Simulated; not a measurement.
# MgK2H4, r2SCAN: a self-consistent calculation at fixed positions

Program: an electronic-structure code (development build), plane waves with its own PAW datasets. The cell is strained, with displaced atoms. It was generated, and needn't be a real material.

## Input

Lengths are in Å, energies in eV and positions fractional. Keys for the starting density, mixing and convergence are left out.

```yaml
crystal:
  lattice:
    - [0.015812, 3.961947, -0.045678]
    - [4.075329, 0.015812, 0.077221]
    - [1.915545, 2.065793, -6.739684]
  atoms:
    - { symbol: Mg, position: [0.985474, 0.05582, 0.003585] }
    - { symbol: K, position: [0.341533, 0.428205, 0.271017] }
    - { symbol: K, position: [0.636587, 0.674001, 0.681587] }
    - { symbol: H, position: [0.156633, 0.19486, 0.671399] }
    - { symbol: H, position: [0.802226, 0.855726, 0.291847] }
    - { symbol: H, position: [0.484515, 0.964161, 0.997082] }
    - { symbol: H, position: [0.884143, 0.535691, 0.008399] }
kpoints:
  mp_grid: { grid: [5, 5, 3], shift: [0.0, 0.5, 0.5] }
magnetization:
  spin_polarized: false
scf:
  occupations: { method: cold, width: 0.2624 }
  lower_state_search: "off"
hamiltonian:
  pseudopotentials: { kind: paw }
  xc: r2scan
basis:
  ecutwfc: 500
```

## Result

- Free energy: -5077.1714 eV per cell, -725.3102 eV per atom (its zero depends on the PAW datasets)
- Energy extrapolated to zero smearing: -5077.1714 eV per cell
- Valence electrons: 32
- k-points at the start of the run: 38
- Spin: not polarised

Electrons near each atom are the smooth valence density's integral over a sphere (radii in Å: Mg 1.40, K 1.40, H 0.66). The spheres may overlap, only waves up to 11 Å⁻¹ are summed, and the values aren't ionic charges.

| Atom | Electrons |
|---|---|
| Mg 1 | 8.92 |
| K 2 | 7.89 |
| K 3 | 7.85 |
| H 4 | 0.63 |
| H 5 | 0.65 |
| H 6 | 0.67 |
| H 7 | 0.67 |

Long-wave Fourier components of the smooth valence density, as its integral over the cell times exp(-iG·r), in electrons:

| h k l | d, Å | Re | Im |
|---|---|---|---|
| 0 0 1 | 6.750 | 6.11 | -0.96 |
| 0 1 0 | 3.941 | -0.09 | 0.35 |
| 0 1 1 | 3.859 | 2.81 | -1.43 |
| 1 0 1 | 3.825 | 1.67 | -0.25 |
| 1 0 0 | 3.777 | 1.10 | 0.84 |
| 0 0 2 | 3.375 | -1.21 | -3.49 |
| 0 1 -1 | 3.079 | 13.1 | -5.59 |
| 1 0 2 | 3.008 | 14.3 | 3.51 |
| 0 1 2 | 2.964 | 14.7 | -2.61 |
| 1 0 -1 | 2.940 | 14.4 | 0.55 |
| 1 1 1 | 2.852 | 16.2 | -3.40 |
| 1 -1 0 | 2.828 | 15.2 | 6.44 |
| 1 -1 1 | 2.649 | 3.45 | 1.42 |
| 1 1 0 | 2.637 | 3.13 | -1.96 |

This state isn't known to be the ground state.
